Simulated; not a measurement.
# Nb4Se3SI4, r2SCAN: a self-consistent calculation at fixed positions

Program: an electronic-structure code (development build), plane waves with its own PAW datasets. The cell is a crystal's, with a point defect. It was generated, and needn't be a real material.

## Input

Lengths are in Å, energies in eV and positions fractional. Keys for the starting density, mixing and convergence are left out.

```yaml
crystal:
  lattice:
    - [-0.105668, 5.437514, 5.189509]
    - [5.200516, -0.064103, 5.147944]
    - [5.346738, 5.54217, -0.210325]
  atoms:
    - { symbol: Nb, position: [0.419751, 0.400584, 0.401926] }
    - { symbol: Nb, position: [0.783314, 0.405161, 0.423491] }
    - { symbol: Nb, position: [0.371684, 0.410822, 0.785604] }
    - { symbol: Nb, position: [0.418028, 0.7879, 0.386521] }
    - { symbol: Se, position: [0.616894, 0.625001, 0.62005] }
    - { symbol: Se, position: [0.141929, 0.623495, 0.603519] }
    - { symbol: S, position: [0.644948, 0.609571, 0.131864] }
    - { symbol: Se, position: [0.625121, 0.137867, 0.610668] }
    - { symbol: I, position: [0.129538, 0.133527, 0.128495] }
    - { symbol: I, position: [0.631505, 0.121247, 0.127578] }
    - { symbol: I, position: [0.123784, 0.137829, 0.610217] }
    - { symbol: I, position: [0.136573, 0.638716, 0.114721] }
kpoints:
  mp_grid: { grid: [3, 3, 3], shift: [0.0, 0.0, 0.5] }
magnetization:
  spin_polarized: false
scf:
  occupations: { method: fermi_dirac, width: 0.0437 }
  lower_state_search: "off"
hamiltonian:
  pseudopotentials: { kind: paw }
  xc: r2scan
basis:
  ecutwfc: 500
```

## Result

- Free energy: -65714.7300 eV per cell, -5476.2275 eV per atom (its zero depends on the PAW datasets)
- Energy extrapolated to zero smearing: -65714.7000 eV per cell
- Valence electrons: 174
- k-points at the start of the run: 14
- Spin: not polarised

Electrons near each atom are the smooth valence density's integral over a sphere (radii in Å: Nb 1.40, Se 1.40, S 1.32, I 1.40). The spheres may overlap, only waves up to 11 Å⁻¹ are summed, and the values aren't ionic charges.

| Atom | Electrons |
|---|---|
| Nb 1 | 11.81 |
| Nb 2 | 11.82 |
| Nb 3 | 11.69 |
| Nb 4 | 11.66 |
| Se 5 | 15.60 |
| Se 6 | 15.69 |
| S 7 | 5.59 |
| Se 8 | 15.63 |
| I 9 | 15.17 |
| I 10 | 15.15 |
| I 11 | 15.17 |
| I 12 | 15.13 |

Long-wave Fourier components of the smooth valence density, as its integral over the cell times exp(-iG·r), in electrons:

| h k l | d, Å | Re | Im |
|---|---|---|---|
| 0 0 1 | 6.381 | -34.1 | -5.31 |
| 1 0 0 | 6.221 | -19.0 | -16.6 |
| 0 1 0 | 6.147 | -18.9 | -16.2 |
| 1 1 1 | 6.051 | -18.7 | 14.3 |
| 1 0 1 | 5.520 | 18.1 | -8.89 |
| 0 1 1 | 5.322 | 17.7 | -9.12 |
| 1 1 0 | 5.268 | 16.6 | 9.10 |
| 0 1 -1 | 3.871 | 13.5 | 5.84 |
| 1 1 2 | 3.843 | 14.6 | 0.04 |
| 1 0 -1 | 3.836 | 13.3 | -2.78 |
| 1 -1 0 | 3.819 | -3.86 | 3.61 |
| 2 1 1 | 3.753 | -4.24 | 3.34 |
| 1 2 1 | 3.658 | -3.67 | 4.02 |
| 1 0 2 | 3.354 | 1.85 | -12.8 |

This state isn't known to be the ground state.
